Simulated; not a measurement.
# Ba2O6MnW, PBE: a self-consistent calculation at fixed positions

Program: an electronic-structure code (development build), plane waves with its own PAW datasets. The cell is a slab in vacuum. It was generated, and needn't be a real material.

## Input

Lengths are in Å, energies in eV and positions fractional. Keys for the starting density, mixing and convergence are left out.

```yaml
crystal:
  lattice:
    - [5.867389, 0.0, 0.0]
    - [2.894918, -5.093296, 0.0]
    - [0.0, 0.0, 13.812901]
  atoms:
    - { symbol: Ba, position: [0.282745, 0.266873, 0.051634] }
    - { symbol: Ba, position: [0.928441, 0.973994, 0.215025] }
    - { symbol: O, position: [0.450041, 0.464129, 0.2246] }
    - { symbol: O, position: [0.279465, 0.797099, 0.02535] }
    - { symbol: O, position: [0.811311, 0.771435, 0.040981] }
    - { symbol: O, position: [0.958976, 0.41011, 0.223642] }
    - { symbol: O, position: [0.784413, 0.314642, 0.052895] }
    - { symbol: O, position: [0.457584, 0.958399, 0.21252] }
    - { symbol: Mn, position: [0.284088, 0.25306, 0.305058] }
    - { symbol: W, position: [0.611303, 0.607787, 0.123919] }
kpoints:
  mp_grid: { grid: [4, 4, 1], shift: [0.0, 0.0, 0.0] }
magnetization:
  spin_polarized: false
scf:
  occupations: { method: fermi_dirac }
  lower_state_search: "off"
hamiltonian:
  pseudopotentials: { kind: paw }
  xc: pbe
basis:
  ecutwfc: 420
```

## Result

- Free energy: -29587.7745 eV per cell, -2958.7774 eV per atom (its zero depends on the PAW datasets)
- Energy extrapolated to zero smearing: -29587.5890 eV per cell
- Valence electrons: 85
- k-points at the start of the run: 10
- Spin: not polarised

Electrons near each atom are the smooth valence density's integral over a sphere (radii in Å: Ba 1.40, O 0.95, Mn 1.40, W 1.40). The spheres may overlap, only waves up to 11 Å⁻¹ are summed, and the values aren't ionic charges.

| Atom | Electrons |
|---|---|
| Ba 1 | 7.35 |
| Ba 2 | 7.36 |
| O 3 | 5.57 |
| O 4 | 5.45 |
| O 5 | 5.48 |
| O 6 | 5.58 |
| O 7 | 5.70 |
| O 8 | 5.61 |
| Mn 9 | 14.27 |
| W 10 | 12.61 |

Long-wave Fourier components of the smooth valence density, as the integral over the cell of the density times exp(-iG·r), in electrons:

| h k l | d, Å | Re | Im |
|---|---|---|---|
| 0 0 1 | 13.813 | 36.3 | -57.2 |
| 0 0 2 | 6.907 | -12.3 | -25.9 |
| 1 0 0 | 5.101 | -9.34 | -5.86 |
| 0 1 0 | 5.093 | -7.37 | -8.42 |
| 1 1 0 | 5.067 | -10.5 | -8.87 |
| 1 0 1 | 4.785 | -9.47 | 15.4 |
| 1 0 -1 | 4.785 | 2.19 | 0.67 |
| 0 1 1 | 4.779 | -15.4 | 13.9 |
| 0 1 -1 | 4.779 | 5.66 | 3.66 |
| 1 1 1 | 4.758 | -0.34 | 0.62 |
| 1 1 -1 | 4.758 | 9.47 | -19.0 |
| 0 0 3 | 4.604 | 6.53 | 1.94 |
| 1 0 2 | 4.103 | 17.2 | 12.6 |
| 1 0 -2 | 4.103 | -11.6 | 2.80 |

This state isn't known to be the ground state. Spin polarisation was switched off, and a magnetic state may lie much lower.
